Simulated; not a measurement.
# N6F2Be4B2, r2SCAN: a self-consistent calculation at fixed positions

Program: an electronic-structure code (development build), plane waves with its own PAW datasets. The cell is a known structure type with other elements put in, at an estimated volume. It was generated, and needn't be a real material.

## Input

Lengths are in Å, energies in eV and positions fractional. Keys for the starting density, mixing and convergence are left out.

```yaml
crystal:
  lattice:
    - [3.945279, 2.278274, 0.0]
    - [3.945279, -2.278274, 0.0]
    - [2.622607, 0.0, -8.535536]
  atoms:
    - { symbol: "N", position: [0.0608, 0.9392, 0.25] }
    - { symbol: "N", position: [0.9392, 0.0608, 0.75] }
    - { symbol: F, position: [0.5, 0.0, 0.0] }
    - { symbol: F, position: [0.0, 0.5, 0.5] }
    - { symbol: Be, position: [0.4378, 0.9356, 0.1814] }
    - { symbol: Be, position: [0.0644, 0.5622, 0.3186] }
    - { symbol: Be, position: [0.5622, 0.0644, 0.8186] }
    - { symbol: Be, position: [0.9356, 0.4378, 0.6814] }
    - { symbol: B, position: [0.7503, 0.2497, 0.25] }
    - { symbol: B, position: [0.2497, 0.7503, 0.75] }
    - { symbol: "N", position: [0.5602, 0.7486, 0.7522] }
    - { symbol: "N", position: [0.2514, 0.4398, 0.7478] }
    - { symbol: "N", position: [0.4398, 0.2514, 0.2478] }
    - { symbol: "N", position: [0.7486, 0.5602, 0.2522] }
kpoints:
  mp_grid: { grid: [5, 5, 2], shift: [0.0, 0.0, 0.0] }
magnetization:
  spin_polarized: false
scf:
  occupations: { method: gaussian, width: 0.297 }
  lower_state_search: "off"
hamiltonian:
  pseudopotentials: { kind: paw }
  xc: r2scan
basis:
  ecutwfc: 500
```

## Result

- Free energy: -4618.4532 eV per cell, -329.8895 eV per atom (its zero depends on the PAW datasets)
- Energy extrapolated to zero smearing: -4618.2587 eV per cell
- Valence electrons: 58
- k-points at the start of the run: 18
- Spin: not polarised

Electrons near each atom are the smooth valence density's integral over a sphere (radii in Å: N 1.02, F 0.96, Be 1.31, B 1.15). The spheres may overlap, only waves up to 11 Å⁻¹ are summed, and the values aren't ionic charges.

| Atom | Electrons |
|---|---|
| N 1 | 5.06 |
| N 2 | 5.06 |
| F 3 | 6.84 |
| F 4 | 6.84 |
| Be 5 | 4.42 |
| Be 6 | 4.42 |
| Be 7 | 4.42 |
| Be 8 | 4.42 |
| B 9 | 4.76 |
| B 10 | 4.76 |
| N 11 | 5.03 |
| N 12 | 5.03 |
| N 13 | 5.03 |
| N 14 | 5.03 |

Long-wave Fourier components of the smooth valence density, as its integral over the cell times exp(-iG·r), in electrons:

| h k l | d, Å | Re | Im |
|---|---|---|---|
| 0 0 2 | 4.268 | -19.0 | 0.00 |
| 0 1 0 | 3.900 | -0.07 | 0.00 |
| 1 0 0 | 3.900 | -0.07 | 0.00 |
| 1 1 0 | 3.771 | -8.94 | 0.00 |
| 0 1 1 | 3.770 | 9.34 | 0.00 |
| 1 0 1 | 3.770 | -9.34 | 0.00 |
| 0 1 -1 | 3.360 | 16.5 | 0.00 |
| 1 0 -1 | 3.360 | -16.5 | 0.00 |
| 1 1 2 | 3.357 | -16.4 | 0.00 |
| 0 1 2 | 3.125 | -0.20 | 0.00 |
| 1 0 2 | 3.125 | -0.20 | 0.00 |
| 0 1 -2 | 2.683 | 0.29 | 0.00 |
| 1 0 -2 | 2.683 | 0.29 | 0.00 |
| 1 1 -2 | 2.487 | -12.1 | 0.00 |

This state isn't known to be the ground state.
